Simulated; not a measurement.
# P2Hg4, PBE: a self-consistent calculation at fixed positions

Program: an electronic-structure code (development build), plane waves with its own PAW datasets. The cell is a known structure type with other elements put in, at an estimated volume. It was generated, and needn't be a real material.

## Input

Lengths are in Å, energies in eV and positions fractional. Keys for the starting density, mixing and convergence are left out.

```yaml
crystal:
  lattice:
    - [0.0, 5.126446, 5.126446]
    - [5.126446, 0.0, 5.126446]
    - [5.126446, 5.126446, 0.0]
  atoms:
    - { symbol: P, position: [0.0, 0.0, 0.0] }
    - { symbol: P, position: [0.25, 0.25, 0.25] }
    - { symbol: Hg, position: [0.125, 0.125, 0.125] }
    - { symbol: Hg, position: [0.625, 0.125, 0.125] }
    - { symbol: Hg, position: [0.125, 0.125, 0.625] }
    - { symbol: Hg, position: [0.125, 0.625, 0.125] }
kpoints:
  mp_grid: { grid: [3, 3, 3], shift: [0.0, 0.0, 0.0] }
magnetization:
  spin_polarized: false
scf:
  occupations: { method: cold, width: 0.0319 }
  lower_state_search: "off"
hamiltonian:
  pseudopotentials: { kind: paw }
  xc: pbe
basis:
  ecutwfc: 420
```

## Result

- Free energy: -56759.8949 eV per cell, -9459.9825 eV per atom (its zero depends on the PAW datasets)
- Energy extrapolated to zero smearing: -56759.8931 eV per cell
- Valence electrons: 90
- k-points at the start of the run: 4
- Spin: not polarised

Electrons near each atom are the smooth valence density's integral over a sphere (radii in Å: P 1.39, Hg 1.40). The spheres may overlap, only waves up to 11 Å⁻¹ are summed, and the values aren't ionic charges.

| Atom | Electrons |
|---|---|
| P 1 | 5.66 |
| P 2 | 5.66 |
| Hg 3 | 18.93 |
| Hg 4 | 18.93 |
| Hg 5 | 18.93 |
| Hg 6 | 18.93 |

Long-wave Fourier components of the smooth valence density, as its integral over the cell times exp(-iG·r), in electrons:

| h k l | d, Å | Re | Im |
|---|---|---|---|
| 0 0 1 | 5.920 | 28.5 | -28.5 |
| 0 1 0 | 5.920 | 28.5 | -28.5 |
| 1 0 0 | 5.920 | 28.5 | -28.5 |
| 1 1 1 | 5.920 | 28.5 | 28.5 |
| 0 1 -1 | 3.625 | 5.04 | 0.00 |
| 1 0 -1 | 3.625 | 5.04 | 0.00 |
| 1 1 2 | 3.625 | 5.04 | 0.00 |
| 1 2 1 | 3.625 | 5.04 | 0.00 |
| 1 -1 0 | 3.625 | 5.04 | 0.00 |
| 2 1 1 | 3.625 | 5.04 | 0.00 |
| 0 1 2 | 3.091 | -16.1 | -16.1 |
| 0 2 1 | 3.091 | -16.1 | -16.1 |
| 1 0 2 | 3.091 | -16.1 | -16.1 |
| 1 1 -1 | 3.091 | -16.1 | 16.1 |

This state isn't known to be the ground state.
